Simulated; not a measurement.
# NpPd3, r2SCAN: a self-consistent calculation at fixed positions

Program: an electronic-structure code (development build), plane waves with its own PAW datasets. The cell matches entry 1522579 of the Crystallography Open Database, at 1.007 times its volume per atom.

## Input

Lengths are in Å, energies in eV and positions fractional. Keys for the starting density, mixing and convergence are left out.

```yaml
crystal:
  lattice:
    - [4.104196, 0.0, 0.0]
    - [0.0, 4.104196, 0.0]
    - [0.0, 0.0, 4.104196]
  atoms:
    - { symbol: Np, position: [0.0, 0.0, 0.0] }
    - { symbol: Pd, position: [0.0, 0.5, 0.5] }
    - { symbol: Pd, position: [0.5, 0.0, 0.5] }
    - { symbol: Pd, position: [0.5, 0.5, 0.0] }
kpoints:
  mp_grid: { grid: [5, 5, 5], shift: [0.5, 0.5, 0.5] }
magnetization:
  spin_polarized: false
scf:
  occupations: { method: fermi_dirac, width: 0.0453 }
  lower_state_search: standard
hamiltonian:
  pseudopotentials: { kind: paw }
  xc: r2scan
basis:
  ecutwfc: 500
```

## Result

- Free energy: -35530.0768 eV per cell, -8882.5192 eV per atom (its zero depends on the PAW datasets)
- Energy extrapolated to zero smearing: -35530.0323 eV per cell
- Valence electrons: 69
- k-points at the start of the run: 10
- Spin: not polarised

Electrons near each atom are the smooth valence density's integral over a sphere (radii in Å: Np 1.40, Pd 1.40). The spheres may overlap, only waves up to 11 Å⁻¹ are summed, and the values aren't ionic charges.

| Atom | Electrons |
|---|---|
| Np 1 | 12.18 |
| Pd 2 | 17.43 |
| Pd 3 | 17.43 |
| Pd 4 | 17.43 |

Long-wave Fourier components of the smooth valence density, as the integral over the cell of the density times exp(-iG·r), in electrons:

| h k l | d, Å | Re | Im |
|---|---|---|---|
| 0 0 1 | 4.104 | -4.91 | 0.00 |
| 0 1 0 | 4.104 | -4.91 | 0.00 |
| 1 0 0 | 4.104 | -4.91 | 0.00 |
| 0 1 1 | 2.902 | -5.17 | 0.00 |
| 0 1 -1 | 2.902 | -5.17 | 0.00 |
| 1 0 1 | 2.902 | -5.17 | 0.00 |
| 1 0 -1 | 2.902 | -5.17 | 0.00 |
| 1 1 0 | 2.902 | -5.17 | 0.00 |
| 1 -1 0 | 2.902 | -5.17 | 0.00 |
| 1 1 1 | 2.370 | 32.1 | 0.00 |
| 1 1 -1 | 2.370 | 32.1 | 0.00 |
| 1 -1 1 | 2.370 | 32.1 | 0.00 |
| 1 -1 -1 | 2.370 | 32.1 | 0.00 |
| 0 0 2 | 2.052 | 26.1 | 0.00 |

This state isn't known to be the ground state.
